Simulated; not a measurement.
# Al2F6, r2SCAN: a self-consistent calculation at fixed positions

Program: an electronic-structure code (development build), plane waves with its own PAW datasets. The cell is strained, with displaced atoms. It was generated, and needn't be a real material.

## Input

Lengths are in Å, energies in eV and positions fractional. Keys for the starting density, mixing and convergence are left out.

```yaml
crystal:
  lattice:
    - [2.585434, 4.272878, -0.035834]
    - [-2.448786, 4.193984, 0.02241]
    - [-0.094615, -2.828816, 4.112293]
  atoms:
    - { symbol: Al, position: [0.003674, 0.989556, 0.00287] }
    - { symbol: F, position: [0.17433, 0.319241, 0.242448] }
    - { symbol: F, position: [0.742475, 0.178764, 0.250373] }
    - { symbol: F, position: [0.321448, 0.749924, 0.253702] }
    - { symbol: F, position: [0.816997, 0.674836, 0.740714] }
    - { symbol: F, position: [0.239747, 0.82188, 0.744084] }
    - { symbol: F, position: [0.675463, 0.24983, 0.74468] }
    - { symbol: Al, position: [0.519006, 0.508216, 0.512505] }
kpoints:
  mp_grid: { grid: [5, 5, 5], shift: [0.5, 0.0, 0.5] }
magnetization:
  spin_polarized: false
scf:
  occupations: { method: fermi_dirac }
  lower_state_search: "off"
hamiltonian:
  pseudopotentials: { kind: paw }
  xc: r2scan
basis:
  ecutwfc: 500
```

## Result

- Free energy: -5952.5612 eV per cell, -744.0702 eV per atom (its zero depends on the PAW datasets)
- Energy extrapolated to zero smearing: -5952.5612 eV per cell
- Valence electrons: 48
- k-points at the start of the run: 63
- Spin: not polarised

Electrons near each atom are the smooth valence density's integral over a sphere (radii in Å: Al 1.40, F 0.96). The spheres may overlap, only waves up to 11 Å⁻¹ are summed, and the values aren't ionic charges.

| Atom | Electrons |
|---|---|
| Al 1 | 4.61 |
| F 2 | 6.84 |
| F 3 | 6.84 |
| F 4 | 6.88 |
| F 5 | 6.91 |
| F 6 | 6.84 |
| F 7 | 6.86 |
| Al 8 | 5.09 |

Long-wave Fourier components of the smooth valence density, as the integral over the cell of the density times exp(-iG·r), in electrons:

| h k l | d, Å | Re | Im |
|---|---|---|---|
| 0 0 1 | 4.107 | -0.67 | 0.02 |
| 1 0 0 | 4.104 | -0.01 | 0.16 |
| 0 1 0 | 4.054 | -0.04 | -0.06 |
| 1 1 -1 | 4.006 | -0.35 | -0.10 |
| 1 0 -1 | 3.611 | 11.0 | -0.72 |
| 1 1 0 | 3.484 | 10.7 | 0.04 |
| 0 1 -1 | 3.477 | 10.5 | -0.46 |
| 0 1 1 | 2.519 | -7.76 | -0.75 |
| 1 -1 0 | 2.516 | -11.4 | -0.59 |
| 1 0 1 | 2.495 | -7.60 | -0.20 |
| 2 1 -1 | 2.495 | -11.3 | -0.98 |
| 1 1 -2 | 2.494 | -7.77 | -0.75 |
| 1 2 -1 | 2.428 | -11.4 | 0.02 |
| 1 0 -2 | 2.169 | -0.19 | 0.29 |

This state isn't known to be the ground state.
